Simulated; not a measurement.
# Hg2Br6Cs2, r2SCAN with spin-orbit coupling: a self-consistent calculation at fixed positions

Program: an electronic-structure code (development build), plane waves with its own PAW datasets. The cell is a known structure type with other elements put in, at an estimated volume. It was generated, and needn't be a real material.

## Input

Lengths are in Å, energies in eV and positions fractional. Keys for the starting density, mixing and convergence are left out.

```yaml
crystal:
  lattice:
    - [3.400933, 5.890584, 0.0]
    - [-3.400933, 5.890584, 0.0]
    - [0.0, 0.0, 5.84582]
  atoms:
    - { symbol: Hg, position: [0.0, 0.0, 0.0] }
    - { symbol: Hg, position: [0.0, 0.0, 0.5] }
    - { symbol: Br, position: [0.19, 0.62, 0.25] }
    - { symbol: Br, position: [0.38, 0.81, 0.75] }
    - { symbol: Br, position: [0.19, 0.19, 0.25] }
    - { symbol: Br, position: [0.81, 0.38, 0.75] }
    - { symbol: Br, position: [0.62, 0.19, 0.25] }
    - { symbol: Br, position: [0.81, 0.81, 0.75] }
    - { symbol: Cs, position: [0.6667, 0.6666, 0.25] }
    - { symbol: Cs, position: [0.3334, 0.3333, 0.75] }
kpoints:
  mp_grid: { grid: [3, 3, 3], shift: [0.0, 0.0, 0.0] }
magnetization:
  noncollinear: true
  spin_orbit: true
scf:
  occupations: { method: fermi_dirac, width: 0.1263 }
hamiltonian:
  pseudopotentials: { kind: paw_fr }
  xc: r2scan
basis:
  ecutwfc: 500
```

## Result

- Free energy: -55694.7051 eV per cell, -5569.4705 eV per atom (its zero depends on the PAW datasets)
- Energy extrapolated to zero smearing: -55694.6989 eV per cell
- Valence electrons: 100
- k-points at the start of the run: 8
- Spin: spinor wavefunctions, with every site's spin moment under 0.01 μB

Electrons near each atom are the smooth valence density's integral over a sphere (radii in Å: Hg 1.40, Br 1.40, Cs 1.40). The spheres may overlap, only waves up to 11 Å⁻¹ are summed, and the values aren't ionic charges.

| Atom | Electrons |
|---|---|
| Hg 1 | 18.69 |
| Hg 2 | 18.69 |
| Br 3 | 6.27 |
| Br 4 | 6.27 |
| Br 5 | 6.27 |
| Br 6 | 6.27 |
| Br 7 | 6.27 |
| Br 8 | 6.27 |
| Cs 9 | 6.76 |
| Cs 10 | 6.76 |

Long-wave Fourier components of the smooth valence density, as the integral over the cell of the density times exp(-iG·r), in electrons:

| h k l | d, Å | Re | Im |
|---|---|---|---|
| 0 1 0 | 5.891 | 28.3 | 0.00 |
| 1 0 0 | 5.891 | 28.3 | 0.00 |
| 1 1 0 | 5.891 | 28.3 | 0.00 |
| 0 1 1 | 4.149 | -1.92 | 0.00 |
| 0 1 -1 | 4.149 | 1.92 | 0.00 |
| 1 0 1 | 4.149 | -1.92 | 0.00 |
| 1 0 -1 | 4.149 | 1.92 | 0.00 |
| 1 1 1 | 4.149 | 1.91 | 0.00 |
| 1 1 -1 | 4.149 | -1.91 | 0.00 |
| 1 -1 0 | 3.401 | 28.9 | 0.00 |
| 1 2 0 | 3.401 | 28.9 | 0.00 |
| 2 1 0 | 3.401 | 28.9 | 0.00 |
| 0 2 0 | 2.945 | 13.9 | 0.00 |
| 2 0 0 | 2.945 | 13.9 | 0.00 |

This state isn't known to be the ground state.
